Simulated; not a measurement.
# BiNiO3, PBE with spin-orbit coupling: a self-consistent calculation at fixed positions

Program: an electronic-structure code (development build), plane waves with its own PAW datasets. The cell is a known structure type with other elements put in, at an estimated volume. It was generated, and needn't be a real material.

## Input

Lengths are in Å, energies in eV and positions fractional. Keys for the starting density, mixing and convergence are left out.

```yaml
crystal:
  lattice:
    - [3.93325051, 0.0, 0.0]
    - [0.0, 3.93325051, 0.0]
    - [0.0, 0.0, 4.02959887]
  atoms:
    - { symbol: Bi, position: [0.0, 0.0, 0.0] }
    - { symbol: Ni, position: [0.5, 0.5, 0.525], spin: 2, spin_axis: [0.73162, -0.58593, -0.34843] }
    - { symbol: O, position: [0.5, 0.5, 0.072] }
    - { symbol: O, position: [0.5, 0.0, 0.572] }
    - { symbol: O, position: [0.0, 0.5, 0.572] }
kpoints:
  mp_grid: { grid: [5, 5, 5], shift: [0.0, 0.0, 0.5] }
magnetization:
  noncollinear: true
  spin_orbit: true
scf:
  occupations: { method: fermi_dirac }
hamiltonian:
  pseudopotentials: { kind: paw_fr }
  xc: pbe
basis:
  ecutwfc: 420
```

## Result

- Free energy: -19976.8939 eV per cell, -3995.3788 eV per atom (its zero depends on the PAW datasets)
- Energy extrapolated to zero smearing: -19976.8645 eV per cell
- Valence electrons: 51
- k-points at the start of the run: 125
- Spin: spinor wavefunctions
- Total spin moment of the cell: about (0.0, 0.0, -0.1) μB

Electrons near each atom are the smooth valence density's integral over a sphere (radii in Å: Bi 1.40, Ni 1.38, O 0.95). The spheres may overlap, only waves up to 11 Å⁻¹ are summed, and the values aren't ionic charges. The spin moments are the program's own, under a smooth weight round each atom that overlaps its neighbours', so an atom can show some of a neighbour's spin and they needn't add up to the total.

| Atom | Electrons | Spin moment (x, y, z), μB |
|---|---|---|
| Bi 1 | 12.40 | 0.00, 0.00, 0.00 |
| Ni 2 | 18.23 | 0.03, -0.02, -0.04 |
| O 3 | 5.56 | 0.01, -0.01, -0.01 |
| O 4 | 5.56 | 0.00, 0.00, 0.00 |
| O 5 | 5.56 | 0.00, 0.00, 0.00 |

Long-wave Fourier components of the smooth valence density, as the integral over the cell of the density times exp(-iG·r), in electrons:

| h k l | d, Å | Re | Im |
|---|---|---|---|
| 0 0 1 | 4.030 | -9.43 | 4.58 |
| 0 1 0 | 3.933 | -10.2 | 0.00 |
| 1 0 0 | 3.933 | -10.2 | 0.00 |
| 0 1 1 | 2.815 | 16.3 | -0.16 |
| 0 1 -1 | 2.815 | 16.3 | 0.16 |
| 1 0 1 | 2.815 | 16.3 | -0.16 |
| 1 0 -1 | 2.815 | 16.3 | 0.16 |
| 1 1 0 | 2.781 | 15.9 | 0.00 |
| 1 -1 0 | 2.781 | 15.9 | 0.00 |
| 1 1 1 | 2.289 | 3.68 | -2.86 |
| 1 1 -1 | 2.289 | 3.68 | 2.86 |
| 1 -1 1 | 2.289 | 3.68 | -2.86 |
| 1 -1 -1 | 2.289 | 3.68 | 2.86 |
| 0 0 2 | 2.015 | 20.1 | -10.4 |

This state isn't known to be the ground state.
